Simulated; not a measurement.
# Eu2Ge4Al3In, a composed functional: a self-consistent calculation at fixed positions

Program: an electronic-structure code (development build), plane waves with its own PAW datasets. The cell is a crystal's, with a point defect. It was generated, and needn't be a real material.

## Input

Lengths are in Å, energies in eV and positions fractional. Keys for the starting density, mixing and convergence are left out.

```yaml
crystal:
  lattice:
    - [6.297218, 3.694054, -0.000115]
    - [-2.104135, 3.702822, -0.032962]
    - [2.125071, 3.648794, 7.248887]
  atoms:
    - { symbol: Eu, position: [0.999853, 0.100315, 0.007467] }
    - { symbol: Eu, position: [0.50551, 0.48215, 0.997469] }
    - { symbol: Ge, position: [0.036805, 0.389418, 0.248009] }
    - { symbol: Ge, position: [0.57461, 0.790578, 0.239526] }
    - { symbol: Ge, position: [0.466532, 0.030833, 0.754435] }
    - { symbol: Ge, position: [0.947008, 0.589378, 0.747315] }
    - { symbol: Al, position: [0.348321, 0.63437, 0.653881] }
    - { symbol: Al, position: [0.841819, 0.259085, 0.631819] }
    - { symbol: In, position: [0.182849, 0.816339, 0.32225] }
    - { symbol: Al, position: [0.650972, 0.275918, 0.403665] }
kpoints:
  mp_grid: { grid: [3, 5, 3], shift: [0.0, 0.5, 0.0] }
magnetization:
  spin_polarized: false
scf:
  occupations: { method: fermi_dirac }
  lower_state_search: "off"
hamiltonian:
  pseudopotentials: { kind: paw }
  xc:
    exchange: { pbe: { weight: 1.0, kappa: 0.619, mu: 0.1226 } }
    correlation: pbe
basis:
  ecutwfc: 420
```

## Result

- Free energy: -41350.2640 eV per cell, -4135.0264 eV per atom (its zero depends on the PAW datasets)
- Energy extrapolated to zero smearing: -41349.3854 eV per cell
- Valence electrons: 112
- k-points at the start of the run: 23
- Spin: not polarised

Electrons near each atom are the smooth valence density's integral over a sphere (radii in Å: Eu 1.40, Ge 1.40, Al 1.40, In 1.40). The spheres may overlap, only waves up to 11 Å⁻¹ are summed, and the values aren't ionic charges.

| Atom | Electrons |
|---|---|
| Eu 1 | 14.83 |
| Eu 2 | 14.81 |
| Ge 3 | 13.23 |
| Ge 4 | 13.03 |
| Ge 5 | 13.18 |
| Ge 6 | 13.16 |
| Al 7 | 1.98 |
| Al 8 | 2.16 |
| In 9 | 11.63 |
| Al 10 | 2.09 |

Long-wave Fourier components of the smooth valence density, as its integral over the cell times exp(-iG·r), in electrons:

| h k l | d, Å | Re | Im |
|---|---|---|---|
| 0 0 1 | 7.265 | 21.5 | -8.63 |
| 1 0 1 | 6.523 | -9.15 | -2.39 |
| 1 0 0 | 6.523 | 3.99 | -3.68 |
| 0 1 0 | 4.104 | -3.86 | 6.14 |
| 0 1 1 | 4.069 | 3.95 | -7.83 |
| 1 0 2 | 4.036 | 3.67 | 3.35 |
| 1 0 -1 | 4.035 | 3.74 | 8.62 |
| 1 1 1 | 3.700 | -0.78 | -18.4 |
| 1 -1 0 | 3.656 | -8.13 | 5.72 |
| 2 0 1 | 3.650 | -5.83 | 8.01 |
| 0 0 2 | 3.632 | -26.0 | 3.86 |
| 1 1 0 | 3.315 | -7.38 | -15.5 |
| 1 -1 1 | 3.284 | 45.6 | 0.45 |
| 1 1 2 | 3.279 | 47.1 | 11.1 |

This state isn't known to be the ground state.
